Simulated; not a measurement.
# Pb2Ti2O6, r2SCAN +U: a self-consistent calculation at fixed positions

Program: an electronic-structure code (development build), plane waves with its own PAW datasets. The cell matches entry 2107523 of the Crystallography Open Database, at 1.009 times its volume per atom.

## Input

Lengths are in Å, energies in eV and positions fractional. Keys for the starting density, mixing and convergence are left out.

```yaml
crystal:
  lattice:
    - [3.92398045, 3.92398045, 0.0]
    - [0.0, 3.92398045, 4.13724789]
    - [3.92398045, 0.0, 4.13724789]
  atoms:
    - { symbol: Pb, position: [0.0, 0.0, 0.0] }
    - { symbol: Pb, position: [0.5, 0.5, 0.5] }
    - { symbol: Ti, position: [0.23265, 0.26735, 0.26735] }
    - { symbol: Ti, position: [0.73265, 0.76735, 0.76735] }
    - { symbol: O, position: [0.449, 0.051, 0.051] }
    - { symbol: O, position: [0.949, 0.551, 0.551] }
    - { symbol: O, position: [0.4475, 0.5525, 0.0525] }
    - { symbol: O, position: [0.9475, 0.0525, 0.5525] }
    - { symbol: O, position: [0.4475, 0.0525, 0.5525] }
    - { symbol: O, position: [0.9475, 0.5525, 0.0525] }
kpoints:
  mp_grid: { grid: [4, 4, 4], shift: [0.0, 0.5, 0.5] }
magnetization:
  spin_polarized: true
scf:
  occupations: { method: fermi_dirac }
hamiltonian:
  pseudopotentials: { kind: paw }
  xc: r2scan
  hubbard:
    projectors: all-electron-ortho-atomic
    sites:
      - { species: Ti, l: d, u_eff: 2.12 }
      - { species: O, l: p, u_eff: 4.54 }
basis:
  ecutwfc: 500
```

## Result

- Free energy: -32257.1357 eV per cell, -3225.7136 eV per atom (its zero depends on the PAW datasets)
- Energy extrapolated to zero smearing: -32257.1357 eV per cell
- Valence electrons: 88
- k-points at the start of the run: 11
- Spin: collinear, with every site's spin moment under 0.01 μB

Electrons near each atom are the smooth valence density's integral over a sphere (radii in Å: Pb 1.40, Ti 1.40, O 0.95). The spheres may overlap, only waves up to 11 Å⁻¹ are summed, and the values aren't ionic charges.

| Atom | Electrons |
|---|---|
| Pb 1 | 11.76 |
| Pb 2 | 11.76 |
| Ti 3 | 11.75 |
| Ti 4 | 11.75 |
| O 5 | 5.79 |
| O 6 | 5.79 |
| O 7 | 5.81 |
| O 8 | 5.81 |
| O 9 | 5.81 |
| O 10 | 5.81 |

Long-wave Fourier components of the smooth valence density, as its integral over the cell times exp(-iG·r), in electrons:

| h k l | d, Å | Re | Im |
|---|---|---|---|
| 0 1 1 | 4.137 | -5.93 | 10.2 |
| 1 0 1 | 3.924 | -8.59 | 0.00 |
| 1 1 0 | 3.924 | -8.59 | 0.00 |
| 1 2 1 | 2.847 | 20.2 | 2.35 |
| 1 -1 0 | 2.847 | 20.2 | -2.35 |
| 1 0 -1 | 2.847 | 20.2 | -2.35 |
| 1 1 2 | 2.847 | 20.2 | 2.35 |
| 0 1 -1 | 2.775 | 18.2 | 0.00 |
| 2 1 1 | 2.775 | 18.2 | 0.00 |
| 0 2 0 | 2.304 | 17.5 | -11.1 |
| 2 0 0 | 2.304 | 17.5 | 11.1 |
| 2 2 2 | 2.304 | 17.5 | -11.1 |
| 0 0 2 | 2.304 | 17.5 | -11.1 |
| 0 2 2 | 2.069 | 23.1 | -23.0 |

This state isn't known to be the ground state.
